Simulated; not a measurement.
# Sb2Li2O6, a composed functional: a self-consistent calculation at fixed positions

Program: an electronic-structure code (development build), plane waves with its own PAW datasets. The cell is a known structure type with other elements put in, at an estimated volume, with no exact symmetry. It was generated, and needn't be a real material.

## Input

Lengths are in Å, energies in eV and positions fractional. Keys for the starting density, mixing and convergence are left out.

```yaml
crystal:
  lattice:
    - [2.43413776, 4.41420319, 0.00054188]
    - [-2.37974233, 4.38279718, -0.07086934]
    - [0.05221994, -2.97233401, 5.02535746]
  atoms:
    - { symbol: Sb, position: [0.333833, 0.340754, 0.014076] }
    - { symbol: Sb, position: [0.652271, 0.659803, 0.981451] }
    - { symbol: Li, position: [0.146782, 0.135293, 0.422643] }
    - { symbol: Li, position: [0.863738, 0.867826, 0.58306] }
    - { symbol: O, position: [0.290686, 0.556163, 0.789036] }
    - { symbol: O, position: [0.930701, 0.296452, 0.784521] }
    - { symbol: O, position: [0.546146, 0.939199, 0.778924] }
    - { symbol: O, position: [0.700705, 0.443984, 0.216391] }
    - { symbol: O, position: [0.055446, 0.697885, 0.210995] }
    - { symbol: O, position: [0.453263, 0.071961, 0.224531] }
kpoints:
  mp_grid: { grid: [5, 5, 4], shift: [0.5, 0.5, 0.0] }
magnetization:
  spin_polarized: false
scf:
  occupations: { method: fermi_dirac }
  lower_state_search: "off"
hamiltonian:
  pseudopotentials: { kind: paw }
  xc: { exchange: b88, correlation: pbe }
basis:
  ecutwfc: 420
```

## Result

- Free energy: -16830.9472 eV per cell, -1683.0947 eV per atom (its zero depends on the PAW datasets)
- Energy extrapolated to zero smearing: -16830.9472 eV per cell
- Valence electrons: 72
- k-points at the start of the run: 51
- Spin: not polarised

Electrons near each atom are the smooth valence density's integral over a sphere (radii in Å: Sb 1.40, Li 1.40, O 0.95). The spheres may overlap, only waves up to 11 Å⁻¹ are summed, and the values aren't ionic charges.

| Atom | Electrons |
|---|---|
| Sb 1 | 14.97 |
| Sb 2 | 14.85 |
| Li 3 | 2.87 |
| Li 4 | 2.95 |
| O 5 | 5.90 |
| O 6 | 5.93 |
| O 7 | 5.89 |
| O 8 | 5.86 |
| O 9 | 5.94 |
| O 10 | 5.89 |

Long-wave Fourier components of the smooth valence density, as its integral over the cell times exp(-iG·r), in electrons:

| h k l | d, Å | Re | Im |
|---|---|---|---|
| 0 0 1 | 5.000 | 26.2 | 0.35 |
| 1 1 -1 | 4.239 | -11.8 | -0.35 |
| 1 0 0 | 4.104 | -12.1 | -0.25 |
| 0 1 0 | 4.009 | -11.9 | -0.40 |
| 1 1 0 | 3.767 | -12.3 | 0.22 |
| 0 1 -1 | 3.716 | -13.2 | -0.03 |
| 1 0 -1 | 3.666 | -12.7 | -0.52 |
| 1 1 -2 | 2.877 | -11.6 | -0.46 |
| 1 0 1 | 2.836 | -11.4 | -0.40 |
| 0 1 1 | 2.752 | -12.9 | 0.38 |
| 2 1 -1 | 2.518 | 7.31 | -0.05 |
| 0 0 2 | 2.500 | -5.03 | 0.54 |
| 1 2 -1 | 2.489 | 7.37 | 0.33 |
| 0 1 -2 | 2.480 | -5.37 | 0.49 |

This state isn't known to be the ground state.
